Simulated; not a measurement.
# Ru2As4, PBEsol: a self-consistent calculation at fixed positions

Program: an electronic-structure code (development build), plane waves with its own PAW datasets. The cell is a known structure type with other elements put in, at an estimated volume. It was generated, and needn't be a real material.

## Input

Lengths are in Å, energies in eV and positions fractional. Keys for the starting density, mixing and convergence are left out.

```yaml
crystal:
  lattice:
    - [5.33974, 0.0, 0.0]
    - [0.0, 6.1688, 0.0]
    - [0.0, 0.0, 3.050005]
  atoms:
    - { symbol: Ru, position: [0.0, 0.0, 0.0] }
    - { symbol: Ru, position: [0.5, 0.5, 0.5] }
    - { symbol: As, position: [0.1614, 0.3725, 0.0] }
    - { symbol: As, position: [0.8386, 0.6275, 0.0] }
    - { symbol: As, position: [0.6614, 0.1275, 0.5] }
    - { symbol: As, position: [0.3386, 0.8725, 0.5] }
kpoints:
  mp_grid: { grid: [4, 3, 6], shift: [0.5, 0.5, 0.5] }
magnetization:
  spin_polarized: false
scf:
  occupations: { method: fermi_dirac, width: 0.0291 }
  lower_state_search: "off"
hamiltonian:
  pseudopotentials: { kind: paw }
  xc: pbesol
basis:
  ecutwfc: 420
```

## Result

- Free energy: -30887.3719 eV per cell, -5147.8953 eV per atom (its zero depends on the PAW datasets)
- Energy extrapolated to zero smearing: -30887.3719 eV per cell
- Valence electrons: 92
- k-points at the start of the run: 12
- Spin: not polarised

Electrons near each atom are the smooth valence density's integral over a sphere (radii in Å: Ru 1.40, As 1.40). The spheres may overlap, only waves up to 11 Å⁻¹ are summed, and the values aren't ionic charges.

| Atom | Electrons |
|---|---|
| Ru 1 | 15.41 |
| Ru 2 | 15.41 |
| As 3 | 14.34 |
| As 4 | 14.34 |
| As 5 | 14.34 |
| As 6 | 14.34 |

Long-wave Fourier components of the smooth valence density, as its integral over the cell times exp(-iG·r), in electrons:

| h k l | d, Å | Re | Im |
|---|---|---|---|
| 1 1 0 | 4.037 | 6.66 | 0.00 |
| 1 -1 0 | 4.037 | 6.66 | 0.00 |
| 0 2 0 | 3.084 | 18.4 | 0.00 |
| 0 1 1 | 2.734 | -8.52 | 0.00 |
| 0 1 -1 | 2.734 | -8.52 | 0.00 |
| 1 2 0 | 2.671 | 31.2 | 0.00 |
| 1 -2 0 | 2.671 | -31.2 | 0.00 |
| 2 0 0 | 2.670 | 0.77 | 0.00 |
| 1 0 1 | 2.648 | 36.6 | 0.00 |
| 1 0 -1 | 2.648 | 36.6 | 0.00 |
| 2 1 0 | 2.450 | -22.3 | 0.00 |
| 2 -1 0 | 2.450 | 22.3 | 0.00 |
| 1 1 1 | 2.434 | -20.9 | 0.00 |
| 1 1 -1 | 2.434 | -20.9 | 0.00 |

This state isn't known to be the ground state.
